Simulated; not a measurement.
# Sn11Al3, r2SCAN: a self-consistent calculation at fixed positions

Program: an electronic-structure code (development build), plane waves with its own PAW datasets. The cell is a known structure type with other elements put in, at an estimated volume. It was generated, and needn't be a real material.

## Input

Lengths are in Å, energies in eV and positions fractional. Keys for the starting density, mixing and convergence are left out.

```yaml
crystal:
  lattice:
    - [-2.326778, 6.729929, 5.29627]
    - [4.653557, 0.0, 0.0]
    - [2.326778, 6.729929, -5.29627]
  atoms:
    - { symbol: Sn, position: [0.5, 0.0, 0.5] }
    - { symbol: Sn, position: [0.69543, 0.5, 0.69543] }
    - { symbol: Sn, position: [0.30457, 0.5, 0.30457] }
    - { symbol: Sn, position: [0.7152, 0.34257, 0.03006] }
    - { symbol: Sn, position: [0.96994, 0.34257, 0.2848] }
    - { symbol: Sn, position: [0.2848, 0.65743, 0.96994] }
    - { symbol: Sn, position: [0.03006, 0.65743, 0.7152] }
    - { symbol: Sn, position: [0.42283, 0.14751, 0.12781] }
    - { symbol: Sn, position: [0.87219, 0.14751, 0.57717] }
    - { symbol: Sn, position: [0.57717, 0.85249, 0.87219] }
    - { symbol: Sn, position: [0.12781, 0.85249, 0.42283] }
    - { symbol: Al, position: [0.0, 0.0, 0.0] }
    - { symbol: Al, position: [0.31016, 0.31016, 0.68984] }
    - { symbol: Al, position: [0.68984, 0.68984, 0.31016] }
kpoints:
  mp_grid: { grid: [2, 4, 2], shift: [0.0, 0.5, 0.0] }
magnetization:
  spin_polarized: false
scf:
  occupations: { method: cold, width: 0.0247 }
  lower_state_search: "off"
hamiltonian:
  pseudopotentials: { kind: paw }
  xc: r2scan
basis:
  ecutwfc: 500
```

## Result

- Free energy: -68035.3571 eV per cell, -4859.6684 eV per atom (its zero depends on the PAW datasets)
- Energy extrapolated to zero smearing: -68035.3562 eV per cell
- Valence electrons: 163
- k-points at the start of the run: 6
- Spin: not polarised

Electrons near each atom are the smooth valence density's integral over a sphere (radii in Å: Sn 1.40, Al 1.40). The spheres may overlap, only waves up to 11 Å⁻¹ are summed, and the values aren't ionic charges.

| Atom | Electrons |
|---|---|
| Sn 1 | 12.15 |
| Sn 2 | 12.45 |
| Sn 3 | 12.45 |
| Sn 4 | 12.40 |
| Sn 5 | 12.40 |
| Sn 6 | 12.40 |
| Sn 7 | 12.40 |
| Sn 8 | 12.52 |
| Sn 9 | 12.52 |
| Sn 10 | 12.52 |
| Sn 11 | 12.52 |
| Al 12 | 1.63 |
| Al 13 | 1.71 |
| Al 14 | 1.71 |

Long-wave Fourier components of the smooth valence density, as its integral over the cell times exp(-iG·r), in electrons:

| h k l | d, Å | Re | Im |
|---|---|---|---|
| 0 0 1 | 8.324 | -6.07 | 0.00 |
| 1 0 0 | 8.324 | -6.07 | 0.00 |
| 1 0 1 | 6.730 | -48.4 | 0.00 |
| 1 0 -1 | 5.296 | 2.66 | 0.00 |
| 0 1 1 | 4.398 | -35.5 | 0.00 |
| 1 -1 0 | 4.398 | -35.5 | 0.00 |
| 0 1 0 | 4.261 | -8.02 | 0.00 |
| 1 -1 -1 | 4.261 | -7.96 | 0.00 |
| 0 0 2 | 4.162 | 5.14 | 0.00 |
| 2 0 0 | 4.162 | 5.14 | 0.00 |
| 1 0 2 | 4.131 | 2.28 | 0.00 |
| 2 0 1 | 4.131 | 2.28 | 0.00 |
| 0 1 2 | 3.600 | 3.28 | 0.00 |
| 1 1 1 | 3.600 | 3.26 | 0.00 |

This state isn't known to be the ground state.
